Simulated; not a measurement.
# F3ScCr, a composed functional +U: a self-consistent calculation at fixed positions

Program: an electronic-structure code (development build), plane waves with its own PAW datasets. The cell is a known structure type with other elements put in, at an estimated volume. It was generated, and needn't be a real material.

## Input

Lengths are in Å, energies in eV and positions fractional. Keys for the starting density, mixing and convergence are left out.

```yaml
crystal:
  lattice:
    - [3.89615992, 0.0, 0.0]
    - [0.0, 3.89615992, 0.0]
    - [0.0, 0.0, 3.89615992]
  atoms:
    - { symbol: F, position: [0.5, 0.0, 0.0] }
    - { symbol: F, position: [0.0, 0.5, 0.0] }
    - { symbol: F, position: [0.0, 0.0, 0.5] }
    - { symbol: Sc, position: [0.5, 0.5, 0.5] }
    - { symbol: Cr, position: [0.0, 0.0, 0.0] }
kpoints:
  mp_grid: { grid: [5, 5, 5], shift: [0.0, 0.0, 0.0] }
magnetization:
  spin_polarized: false
scf:
  occupations: { method: fermi_dirac }
  lower_state_search: "off"
hamiltonian:
  pseudopotentials: { kind: paw }
  xc: { exchange: { pbe: 0.71, rpw86: 0.29 }, correlation: pbe }
  hubbard: { projectors: atomic, sites: [{ species: Cr, l: d, u_eff: 4.9 }] }
basis:
  ecutwfc: 420
```

## Result

- Free energy: -7951.2970 eV per cell, -1590.2594 eV per atom (its zero depends on the PAW datasets)
- Energy extrapolated to zero smearing: -7951.1806 eV per cell
- Valence electrons: 46
- k-points at the start of the run: 10
- Spin: not polarised

Electrons near each atom are the smooth valence density's integral over a sphere (radii in Å: F 0.96, Sc 1.40, Cr 1.40). The spheres may overlap, only waves up to 11 Å⁻¹ are summed, and the values aren't ionic charges.

| Atom | Electrons |
|---|---|
| F 1 | 6.77 |
| F 2 | 6.77 |
| F 3 | 6.77 |
| Sc 4 | 9.30 |
| Cr 5 | 14.44 |

Eigenvalues of the Hubbard occupation matrices (for one spin):

- Cr 5 3d: 0.24 0.24 0.80 0.80 0.80

Long-wave Fourier components of the smooth valence density, as its integral over the cell times exp(-iG·r), in electrons:

| h k l | d, Å | Re | Im |
|---|---|---|---|
| 0 0 1 | 3.896 | 9.38 | 0.00 |
| 0 1 0 | 3.896 | 9.38 | 0.00 |
| 1 0 0 | 3.896 | 9.38 | 0.00 |
| 0 1 1 | 2.755 | 9.69 | 0.00 |
| 0 1 -1 | 2.755 | 9.69 | 0.00 |
| 1 0 1 | 2.755 | 9.69 | 0.00 |
| 1 0 -1 | 2.755 | 9.69 | 0.00 |
| 1 1 0 | 2.755 | 9.69 | 0.00 |
| 1 -1 0 | 2.755 | 9.69 | 0.00 |
| 1 1 1 | 2.249 | -10.6 | 0.00 |
| 1 1 -1 | 2.249 | -10.6 | 0.00 |
| 1 -1 1 | 2.249 | -10.6 | 0.00 |
| 1 -1 -1 | 2.249 | -10.6 | 0.00 |
| 0 0 2 | 1.948 | 22.1 | 0.00 |

A later search on this cell and these settings reached a state 71 meV per atom lower, so the state above isn't the ground state.
